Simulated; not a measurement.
# Sb2Nb6, PBE: a self-consistent calculation at fixed positions

Program: an electronic-structure code (development build), plane waves with its own PAW datasets. The cell is strained, with displaced atoms. It was generated, and needn't be a real material.

## Input

Lengths are in Å, energies in eV and positions fractional. Keys for the starting density, mixing and convergence are left out.

```yaml
crystal:
  lattice:
    - [5.179868, -0.012351, -0.01224]
    - [-0.012351, 5.175714, 0.013019]
    - [-0.01224, 0.013019, 5.160248]
  atoms:
    - { symbol: Sb, position: [0.999419, 0.993603, 0.995116] }
    - { symbol: Sb, position: [0.49749, 0.497475, 0.497578] }
    - { symbol: Nb, position: [0.252999, 0.002671, 0.492556] }
    - { symbol: Nb, position: [0.497819, 0.746185, 0.0036] }
    - { symbol: Nb, position: [0.75127, 0.997336, 0.493385] }
    - { symbol: Nb, position: [0.505665, 0.257255, 0.008685] }
    - { symbol: Nb, position: [0.006961, 0.493122, 0.749698] }
    - { symbol: Nb, position: [0.015226, 0.499211, 0.247782] }
kpoints:
  mp_grid: { grid: [4, 4, 4], shift: [0.0, 0.0, 0.0] }
magnetization:
  spin_polarized: false
scf:
  occupations: { method: fermi_dirac }
  lower_state_search: "off"
hamiltonian:
  pseudopotentials: { kind: paw }
  xc: pbe
basis:
  ecutwfc: 420
```

## Result

- Free energy: -40284.5247 eV per cell, -5035.5656 eV per atom (its zero depends on the PAW datasets)
- Energy extrapolated to zero smearing: -40284.4656 eV per cell
- Valence electrons: 108
- k-points at the start of the run: 36
- Spin: not polarised

Electrons near each atom are the smooth valence density's integral over a sphere (radii in Å: Sb 1.40, Nb 1.40). The spheres may overlap, only waves up to 11 Å⁻¹ are summed, and the values aren't ionic charges.

| Atom | Electrons |
|---|---|
| Sb 1 | 13.53 |
| Sb 2 | 13.55 |
| Nb 3 | 11.63 |
| Nb 4 | 11.64 |
| Nb 5 | 11.61 |
| Nb 6 | 11.64 |
| Nb 7 | 11.63 |
| Nb 8 | 11.65 |

Long-wave Fourier components of the smooth valence density, as its integral over the cell times exp(-iG·r), in electrons:

| h k l | d, Å | Re | Im |
|---|---|---|---|
| 1 0 0 | 5.180 | -0.16 | -1.37 |
| 0 1 0 | 5.176 | -0.72 | -0.20 |
| 0 0 1 | 5.160 | 0.12 | -1.53 |
| 1 -1 0 | 3.670 | 4.35 | 1.20 |
| 1 0 -1 | 3.664 | 4.59 | -0.79 |
| 0 1 1 | 3.663 | 3.27 | 0.37 |
| 1 1 0 | 3.652 | 4.57 | 1.53 |
| 1 0 1 | 3.647 | 3.66 | 1.53 |
| 0 1 -1 | 3.645 | 3.20 | 0.83 |
| 1 -1 -1 | 3.001 | 0.05 | -0.43 |
| 1 1 1 | 2.982 | 1.82 | 0.17 |
| 1 -1 1 | 2.981 | -0.25 | -0.19 |
| 1 1 -1 | 2.981 | 0.24 | 0.00 |
| 2 0 0 | 2.590 | 26.8 | -1.23 |

This state isn't known to be the ground state.
